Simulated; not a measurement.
# HSb2F12, a composed functional: a self-consistent calculation at fixed positions

Program: an electronic-structure code (development build), plane waves with its own PAW datasets. The cell is a known structure type with other elements put in, then strained and with its atoms displaced. It was generated, and needn't be a real material.

## Input

Lengths are in Å, energies in eV and positions fractional. Keys for the starting density, mixing and convergence are left out.

```yaml
crystal:
  lattice:
    - [4.896752, -0.01571, 0.012518]
    - [2.127253, 4.682128, 0.012573]
    - [0.154109, 2.187708, 8.311683]
  atoms:
    - { symbol: H, position: [0.49661, 0.506171, 0.496832] }
    - { symbol: Sb, position: [0.729717, 0.009246, 0.232381] }
    - { symbol: Sb, position: [0.266591, 0.989635, 0.767497] }
    - { symbol: F, position: [0.34515, 0.230889, 0.227429] }
    - { symbol: F, position: [0.646341, 0.778312, 0.775321] }
    - { symbol: F, position: [0.792368, 0.211766, 0.376006] }
    - { symbol: F, position: [0.221614, 0.776619, 0.625596] }
    - { symbol: F, position: [0.699482, 0.774409, 0.131719] }
    - { symbol: F, position: [0.311697, 0.226191, 0.86293] }
    - { symbol: F, position: [0.794615, 0.240948, 0.060247] }
    - { symbol: F, position: [0.209236, 0.752099, 0.94429] }
    - { symbol: F, position: [0.694747, 0.772944, 0.433363] }
    - { symbol: F, position: [0.298817, 0.226527, 0.569128] }
    - { symbol: F, position: [0.12279, 0.796404, 0.283963] }
    - { symbol: F, position: [0.873022, 0.207303, 0.711768] }
kpoints:
  mp_grid: { grid: [4, 4, 2], shift: [0.0, 0.5, 0.0] }
magnetization:
  spin_polarized: false
scf:
  occupations: { method: fermi_dirac, width: 0.061 }
  lower_state_search: "off"
hamiltonian:
  pseudopotentials: { kind: paw }
  xc: { exchange: { rpbe: 0.9, pbe: 0.1 }, correlation: pbesol }
basis:
  ecutwfc: 420
```

## Result

- Free energy: -22749.0834 eV per cell, -1516.6056 eV per atom (its zero depends on the PAW datasets)
- Energy extrapolated to zero smearing: -22748.9924 eV per cell
- Valence electrons: 115
- k-points at the start of the run: 16
- Spin: not polarised

Electrons near each atom are the smooth valence density's integral over a sphere (radii in Å: H 0.66, Sb 1.40, F 0.96). The spheres may overlap, only waves up to 11 Å⁻¹ are summed, and the values aren't ionic charges.

| Atom | Electrons |
|---|---|
| H 1 | 0.21 |
| Sb 2 | 15.82 |
| Sb 3 | 15.84 |
| F 4 | 6.82 |
| F 5 | 6.85 |
| F 6 | 6.70 |
| F 7 | 6.70 |
| F 8 | 6.88 |
| F 9 | 6.88 |
| F 10 | 6.80 |
| F 11 | 6.77 |
| F 12 | 6.70 |
| F 13 | 6.71 |
| F 14 | 6.80 |
| F 15 | 6.79 |

Long-wave Fourier components of the smooth valence density, as its integral over the cell times exp(-iG·r), in electrons:

| h k l | d, Å | Re | Im |
|---|---|---|---|
| 0 0 1 | 8.308 | 0.92 | 0.05 |
| 0 1 0 | 4.533 | 33.7 | 0.10 |
| 0 1 1 | 4.492 | -0.01 | 0.23 |
| 1 0 0 | 4.447 | -3.72 | -0.20 |
| 1 1 0 | 4.162 | -0.82 | 0.22 |
| 0 0 2 | 4.154 | -27.2 | -0.54 |
| 1 0 -1 | 4.076 | -29.5 | 1.05 |
| 1 1 1 | 3.969 | 28.8 | 0.72 |
| 1 0 1 | 3.781 | 26.5 | -0.72 |
| 0 1 -1 | 3.609 | 0.85 | 0.56 |
| 0 1 2 | 3.548 | -24.8 | 0.85 |
| 1 1 -1 | 3.515 | -25.4 | 0.75 |
| 1 1 2 | 3.191 | 5.13 | -0.62 |
| 1 0 -2 | 3.182 | -2.29 | 0.97 |

This state isn't known to be the ground state.
